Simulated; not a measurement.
# BrBi2O4YbCs5Cl5, PBEsol: a self-consistent calculation at fixed positions

Program: an electronic-structure code (development build), plane waves with its own PAW datasets. The cell is a stack of two films. It was generated, and needn't be a real material.

## Input

Lengths are in Å, energies in eV and positions fractional. Keys for the starting density, mixing and convergence are left out.

```yaml
crystal:
  lattice:
    - [4.180017, 0.045951, 0.041454]
    - [-0.045951, -3.965782, -0.009427]
    - [0.326512, 0.074254, 30.770305]
  atoms:
    - { symbol: Br, position: [0.363105, 0.656741, 0.241754] }
    - { symbol: Bi, position: [0.860467, 0.16173, 0.031669] }
    - { symbol: Bi, position: [0.866674, 0.163563, 0.179126] }
    - { symbol: O, position: [0.365976, 0.157512, 0.065432] }
    - { symbol: O, position: [0.857716, 0.647978, 0.064253] }
    - { symbol: O, position: [0.368367, 0.168609, 0.145491] }
    - { symbol: O, position: [0.854989, 0.646344, 0.145479] }
    - { symbol: Yb, position: [0.36905, 0.644771, 0.104593] }
    - { symbol: Cs, position: [0.504927, 0.428871, 0.384931] }
    - { symbol: Cs, position: [0.511838, 0.441192, 0.524878] }
    - { symbol: Cs, position: [0.496969, 0.43041, 0.666131] }
    - { symbol: Cs, position: [0.51098, 0.435891, 0.805633] }
    - { symbol: Cs, position: [0.497158, 0.434457, 0.943799] }
    - { symbol: Cl, position: [0.002066, 0.925178, 0.314278] }
    - { symbol: Cl, position: [0.003961, 0.918319, 0.454398] }
    - { symbol: Cl, position: [0.001776, 0.940781, 0.595417] }
    - { symbol: Cl, position: [0.007766, 0.930582, 0.736947] }
    - { symbol: Cl, position: [0.999935, 0.923666, 0.875788] }
kpoints:
  mp_grid: { grid: [4, 5, 1], shift: [0.0, 0.0, 0.5] }
magnetization:
  spin_polarized: false
scf:
  occupations: { method: fermi_dirac, width: 0.0355 }
  lower_state_search: "off"
hamiltonian:
  pseudopotentials: { kind: paw }
  xc: pbesol
basis:
  ecutwfc: 420
```

## Result

- Free energy: -76392.4319 eV per cell, -4244.0240 eV per atom (its zero depends on the PAW datasets)
- Energy extrapolated to zero smearing: -76392.3935 eV per cell
- Valence electrons: 165
- k-points at the start of the run: 11
- Spin: not polarised

Electrons near each atom are the smooth valence density's integral over a sphere (radii in Å: Br 1.40, Bi 1.40, O 0.95, Yb 1.40, Cs 1.40, Cl 1.28). The spheres may overlap, only waves up to 11 Å⁻¹ are summed, and the values aren't ionic charges.

| Atom | Electrons |
|---|---|
| Br 1 | 5.89 |
| Bi 2 | 12.82 |
| Bi 3 | 12.64 |
| O 4 | 5.59 |
| O 5 | 5.62 |
| O 6 | 5.62 |
| O 7 | 5.64 |
| Yb 8 | 22.09 |
| Cs 9 | 6.68 |
| Cs 10 | 6.68 |
| Cs 11 | 6.68 |
| Cs 12 | 6.68 |
| Cs 13 | 6.70 |
| Cl 14 | 6.06 |
| Cl 15 | 6.18 |
| Cl 16 | 6.17 |
| Cl 17 | 6.18 |
| Cl 18 | 6.18 |

Long-wave Fourier components of the smooth valence density, as its integral over the cell times exp(-iG·r), in electrons:

| h k l | d, Å | Re | Im |
|---|---|---|---|
| 0 0 1 | 30.765 | 39.2 | -30.2 |
| 0 0 2 | 15.383 | 10.3 | -43.1 |
| 0 0 3 | 10.255 | -16.1 | -32.8 |
| 0 0 4 | 7.691 | -22.8 | -10.9 |
| 0 0 5 | 6.153 | -13.7 | 1.85 |
| 0 0 6 | 5.128 | -5.18 | 1.52 |
| 0 0 7 | 4.395 | -3.05 | -3.20 |
| 1 0 0 | 4.178 | -2.22 | -1.24 |
| 1 0 1 | 4.152 | -7.78 | 1.15 |
| 1 0 -1 | 4.129 | -1.30 | -1.39 |
| 1 0 2 | 4.053 | -8.58 | 8.65 |
| 1 0 -2 | 4.012 | 1.32 | -3.63 |
| 0 1 0 | 3.965 | -3.77 | 2.11 |
| 0 1 -1 | 3.935 | -9.03 | -4.01 |

This state isn't known to be the ground state.
